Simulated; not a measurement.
# PdAs2Ag2, PBE: a self-consistent calculation at fixed positions

Program: an electronic-structure code (development build), plane waves with its own PAW datasets. The cell is a known structure type with other elements put in, then strained and with its atoms displaced. It was generated, and needn't be a real material.

## Input

Lengths are in Å, energies in eV and positions fractional. Keys for the starting density, mixing and convergence are left out.

```yaml
crystal:
  lattice:
    - [0.070547, 3.288297, -0.037072]
    - [5.159273, 0.106833, 0.004548]
    - [2.609969, 1.758556, -5.483288]
  atoms:
    - { symbol: Pd, position: [0.014282, 0.013693, 0.965483] }
    - { symbol: As, position: [0.31536, 0.812973, 0.309436] }
    - { symbol: As, position: [0.660036, 0.170735, 0.713248] }
    - { symbol: Ag, position: [0.348199, 0.375319, 0.301028] }
    - { symbol: Ag, position: [0.613357, 0.597004, 0.728289] }
kpoints:
  mp_grid: { grid: [6, 4, 4], shift: [0.0, 0.0, 0.0] }
magnetization:
  spin_polarized: false
scf:
  occupations: { method: cold, width: 0.0165 }
  lower_state_search: "off"
hamiltonian:
  pseudopotentials: { kind: paw }
  xc: pbe
basis:
  ecutwfc: 420
```

## Result

- Free energy: -31863.3216 eV per cell, -6372.6643 eV per atom (its zero depends on the PAW datasets)
- Energy extrapolated to zero smearing: -31863.3215 eV per cell
- Valence electrons: 86
- k-points at the start of the run: 52
- Spin: not polarised

Electrons near each atom are the smooth valence density's integral over a sphere (radii in Å: Pd 1.40, As 1.40, Ag 1.40). The spheres may overlap, only waves up to 11 Å⁻¹ are summed, and the values aren't ionic charges.

| Atom | Electrons |
|---|---|
| Pd 1 | 17.89 |
| As 2 | 14.26 |
| As 3 | 14.96 |
| Ag 4 | 18.14 |
| Ag 5 | 18.16 |

Long-wave Fourier components of the smooth valence density, as its integral over the cell times exp(-iG·r), in electrons:

| h k l | d, Å | Re | Im |
|---|---|---|---|
| 0 0 1 | 5.466 | 0.00 | 4.59 |
| 0 1 0 | 4.668 | 1.34 | -2.85 |
| 0 1 1 | 4.659 | 18.7 | 1.65 |
| 1 0 1 | 3.166 | -17.4 | 1.04 |
| 1 0 0 | 3.127 | -14.9 | -3.94 |
| 0 1 -1 | 2.979 | 11.1 | -2.36 |
| 0 1 2 | 2.972 | 17.9 | 3.21 |
| 1 1 1 | 2.825 | 15.9 | 2.10 |
| 0 0 2 | 2.733 | -26.2 | 10.6 |
| 1 -1 0 | 2.719 | 15.1 | 0.25 |
| 0 2 1 | 2.578 | 47.1 | 2.61 |
| 1 1 2 | 2.528 | -1.47 | 2.31 |
| 1 1 0 | 2.492 | 20.9 | -0.21 |
| 1 0 2 | 2.468 | 44.3 | 1.04 |

This state isn't known to be the ground state.
